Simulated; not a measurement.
# BeK4As2, PBEsol: a self-consistent calculation at fixed positions

Program: an electronic-structure code (development build), plane waves with its own PAW datasets. The cell is strained, with displaced atoms. It was generated, and needn't be a real material.

## Input

Lengths are in Å, energies in eV and positions fractional. Keys for the starting density, mixing and convergence are left out.

```yaml
crystal:
  lattice:
    - [2.886347, 4.802166, 0.172438]
    - [-2.972788, 4.852073, -0.0077]
    - [0.301525, -3.074087, 8.753155]
  atoms:
    - { symbol: Be, position: [0.046513, 0.993584, 0.993126] }
    - { symbol: K, position: [0.42205, 0.324008, 0.143906] }
    - { symbol: K, position: [0.613235, 0.597619, 0.869835] }
    - { symbol: As, position: [0.047684, 0.077308, 0.238215] }
    - { symbol: As, position: [0.930718, 0.900841, 0.749616] }
    - { symbol: K, position: [0.150811, 0.228509, 0.632564] }
    - { symbol: K, position: [0.813006, 0.762165, 0.343655] }
kpoints:
  mp_grid: { grid: [4, 4, 2], shift: [0.5, 0.0, 0.5] }
magnetization:
  spin_polarized: false
scf:
  occupations: { method: cold, width: 0.1075 }
  lower_state_search: "off"
hamiltonian:
  pseudopotentials: { kind: paw }
  xc: pbesol
basis:
  ecutwfc: 420
```

## Result

- Free energy: -15782.6881 eV per cell, -2254.6697 eV per atom (its zero depends on the PAW datasets)
- Energy extrapolated to zero smearing: -15782.6881 eV per cell
- Valence electrons: 68
- k-points at the start of the run: 16
- Spin: not polarised

Electrons near each atom are the smooth valence density's integral over a sphere (radii in Å: Be 1.31, K 1.40, As 1.40). The spheres may overlap, only waves up to 11 Å⁻¹ are summed, and the values aren't ionic charges.

| Atom | Electrons |
|---|---|
| Be 1 | 1.80 |
| K 2 | 7.85 |
| K 3 | 7.83 |
| As 4 | 14.05 |
| As 5 | 14.02 |
| K 6 | 7.84 |
| K 7 | 7.84 |

Long-wave Fourier components of the smooth valence density, as its integral over the cell times exp(-iG·r), in electrons:

| h k l | d, Å | Re | Im |
|---|---|---|---|
| 0 0 1 | 8.792 | 3.39 | -1.07 |
| 1 0 0 | 4.939 | 20.8 | 3.27 |
| 0 1 0 | 4.923 | 16.0 | -0.59 |
| 0 1 -1 | 4.769 | 5.89 | 1.53 |
| 1 1 -1 | 4.717 | 13.5 | 0.12 |
| 1 1 0 | 4.582 | 6.89 | 0.45 |
| 1 0 -1 | 4.539 | -3.62 | -0.43 |
| 0 0 2 | 4.396 | -29.0 | -2.11 |
| 1 0 1 | 4.105 | -14.1 | 1.78 |
| 0 1 1 | 3.940 | -14.0 | -2.74 |
| 1 1 -2 | 3.832 | -14.6 | -3.68 |
| 0 1 -2 | 3.713 | 2.80 | 2.05 |
| 1 1 1 | 3.622 | 4.04 | 0.15 |
| 1 0 -2 | 3.493 | -3.26 | -0.54 |

This state isn't known to be the ground state.
